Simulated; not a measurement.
# Pt6Si2Sr2, PBE: a self-consistent calculation at fixed positions

Program: an electronic-structure code (development build), plane waves with its own PAW datasets. The cell is a known structure type with other elements put in, then strained and with its atoms displaced. It was generated, and needn't be a real material.

## Input

Lengths are in Å, energies in eV and positions fractional. Keys for the starting density, mixing and convergence are left out.

```yaml
crystal:
  lattice:
    - [6.063955, 0.008383, -0.016594]
    - [0.008383, 6.0419, 0.06729]
    - [-0.014592, 0.059173, 5.377558]
  atoms:
    - { symbol: Pt, position: [0.977376, 0.51149, 0.468578] }
    - { symbol: Pt, position: [0.008632, 0.026742, 0.509191] }
    - { symbol: Pt, position: [0.535908, 0.98981, 0.458362] }
    - { symbol: Pt, position: [0.516203, 0.501419, 0.508623] }
    - { symbol: Pt, position: [0.21308, 0.26561, 0.849406] }
    - { symbol: Pt, position: [0.684413, 0.755783, 0.192146] }
    - { symbol: Si, position: [0.251853, 0.240821, 0.279564] }
    - { symbol: Si, position: [0.758893, 0.774791, 0.71725] }
    - { symbol: Sr, position: [0.254925, 0.738248, 0.961215] }
    - { symbol: Sr, position: [0.754726, 0.23819, 0.004091] }
kpoints:
  mp_grid: { grid: [3, 3, 4], shift: [0.5, 0.0, 0.5] }
magnetization:
  spin_polarized: false
scf:
  occupations: { method: fermi_dirac }
  lower_state_search: "off"
hamiltonian:
  pseudopotentials: { kind: paw }
  xc: pbe
basis:
  ecutwfc: 420
```

## Result

- Free energy: -83503.2793 eV per cell, -8350.3279 eV per atom (its zero depends on the PAW datasets)
- Energy extrapolated to zero smearing: -83503.2266 eV per cell
- Valence electrons: 136
- k-points at the start of the run: 18
- Spin: not polarised

Electrons near each atom are the smooth valence density's integral over a sphere (radii in Å: Pt 1.40, Si 1.40, Sr 1.40). The spheres may overlap, only waves up to 11 Å⁻¹ are summed, and the values aren't ionic charges.

| Atom | Electrons |
|---|---|
| Pt 1 | 16.96 |
| Pt 2 | 17.09 |
| Pt 3 | 17.37 |
| Pt 4 | 17.03 |
| Pt 5 | 17.09 |
| Pt 6 | 17.44 |
| Si 7 | 3.86 |
| Si 8 | 3.82 |
| Sr 9 | 8.11 |
| Sr 10 | 8.12 |

Long-wave Fourier components of the smooth valence density, as its integral over the cell times exp(-iG·r), in electrons:

| h k l | d, Å | Re | Im |
|---|---|---|---|
| 1 0 0 | 6.064 | -2.26 | 5.57 |
| 0 1 0 | 6.041 | -0.60 | -0.35 |
| 0 0 1 | 5.377 | -31.9 | -5.48 |
| 1 1 0 | 4.286 | -18.0 | -9.41 |
| 1 -1 0 | 4.274 | 17.7 | 13.3 |
| 0 1 1 | 4.061 | 18.3 | -5.26 |
| 1 0 -1 | 4.034 | -21.7 | -17.0 |
| 1 0 1 | 4.012 | 20.5 | -0.12 |
| 0 1 -1 | 3.973 | -18.7 | -0.68 |
| 1 -1 -1 | 3.378 | -3.13 | -0.34 |
| 1 1 1 | 3.371 | -3.31 | 9.48 |
| 1 1 -1 | 3.332 | 1.91 | -7.77 |
| 1 -1 1 | 3.314 | 0.40 | 8.66 |
| 2 0 0 | 3.032 | 13.2 | -17.4 |

This state isn't known to be the ground state.
